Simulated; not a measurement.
# S4Na6Au2, a composed functional: a self-consistent calculation at fixed positions

Program: an electronic-structure code (development build), plane waves with its own PAW datasets. The cell is a slab in vacuum. It was generated, and needn't be a real material.

## Input

Lengths are in Å, energies in eV and positions fractional. Keys for the starting density, mixing and convergence are left out.

```yaml
crystal:
  lattice:
    - [7.055073, 0.0, 0.0]
    - [3.127573, 6.331647, 0.0]
    - [0.0, 0.0, 22.50810542]
  atoms:
    - { symbol: S, position: [0.361504, 0.408646, 0.59365007] }
    - { symbol: S, position: [0.369013, 0.389095, 0.37764174] }
    - { symbol: S, position: [0.010506, 0.057282, 0.51462026] }
    - { symbol: S, position: [0.721691, 0.766597, 0.4577471] }
    - { symbol: Na, position: [0.689017, 0.481002, 0.54283811] }
    - { symbol: Na, position: [0.231935, 0.840147, 0.62235827] }
    - { symbol: Na, position: [0.321049, 0.039716, 0.42170149] }
    - { symbol: Na, position: [0.666184, 0.99175, 0.56280673] }
    - { symbol: Na, position: [0.154842, 0.619716, 0.48135882] }
    - { symbol: Na, position: [0.782563, 0.091858, 0.41196529] }
    - { symbol: Au, position: [0.201669, 0.212215, 0.55313518] }
    - { symbol: Au, position: [0.549661, 0.561415, 0.41601476] }
kpoints:
  mp_grid: { grid: [3, 3, 1], shift: [0.5, 0.5, 0.0] }
magnetization:
  spin_polarized: false
scf:
  occupations: { method: fermi_dirac }
  lower_state_search: "off"
hamiltonian:
  pseudopotentials: { kind: paw }
  xc: { exchange: { slater: 0.76, b88: 0.24 }, correlation: pbe }
efield:
  axis: 3
  dipole_correction: true
basis:
  ecutwfc: 420
```

## Result

- Free energy: -37990.6176 eV per cell, -3165.8848 eV per atom (its zero depends on the PAW datasets)
- Energy extrapolated to zero smearing: -37990.6073 eV per cell
- Valence electrons: 116
- k-points at the start of the run: 5
- Spin: not polarised

Electrons near each atom are the smooth valence density's integral over a sphere (radii in Å: S 1.32, Na 1.40, Au 1.40). The spheres may overlap, only waves up to 11 Å⁻¹ are summed, and the values aren't ionic charges.

| Atom | Electrons |
|---|---|
| S 1 | 5.29 |
| S 2 | 5.26 |
| S 3 | 5.36 |
| S 4 | 5.25 |
| Na 5 | 8.27 |
| Na 6 | 8.20 |
| Na 7 | 8.26 |
| Na 8 | 8.28 |
| Na 9 | 8.30 |
| Na 10 | 8.28 |
| Au 11 | 18.00 |
| Au 12 | 17.91 |

Long-wave Fourier components of the smooth valence density, as its integral over the cell times exp(-iG·r), in electrons:

| h k l | d, Å | Re | Im |
|---|---|---|---|
| 0 0 1 | 22.508 | -102 | -3.24 |
| 0 0 2 | 11.254 | 67.6 | 4.66 |
| 0 0 3 | 7.503 | -25.1 | -3.32 |
| 0 1 0 | 6.332 | -1.93 | -7.68 |
| 1 0 0 | 6.325 | -17.3 | -13.6 |
| 0 1 1 | 6.095 | 3.71 | 14.5 |
| 0 1 -1 | 6.095 | -0.86 | 0.06 |
| 1 0 1 | 6.090 | 23.0 | 20.1 |
| 1 0 -1 | 6.090 | 3.77 | 0.99 |
| 1 1 0 | 5.995 | 7.26 | -7.67 |
| 1 1 1 | 5.793 | -3.32 | 2.06 |
| 1 1 -1 | 5.793 | -5.19 | 13.0 |
| 0 0 4 | 5.627 | -10.6 | -0.72 |
| 0 1 2 | 5.518 | -7.31 | -16.9 |

This state isn't known to be the ground state.
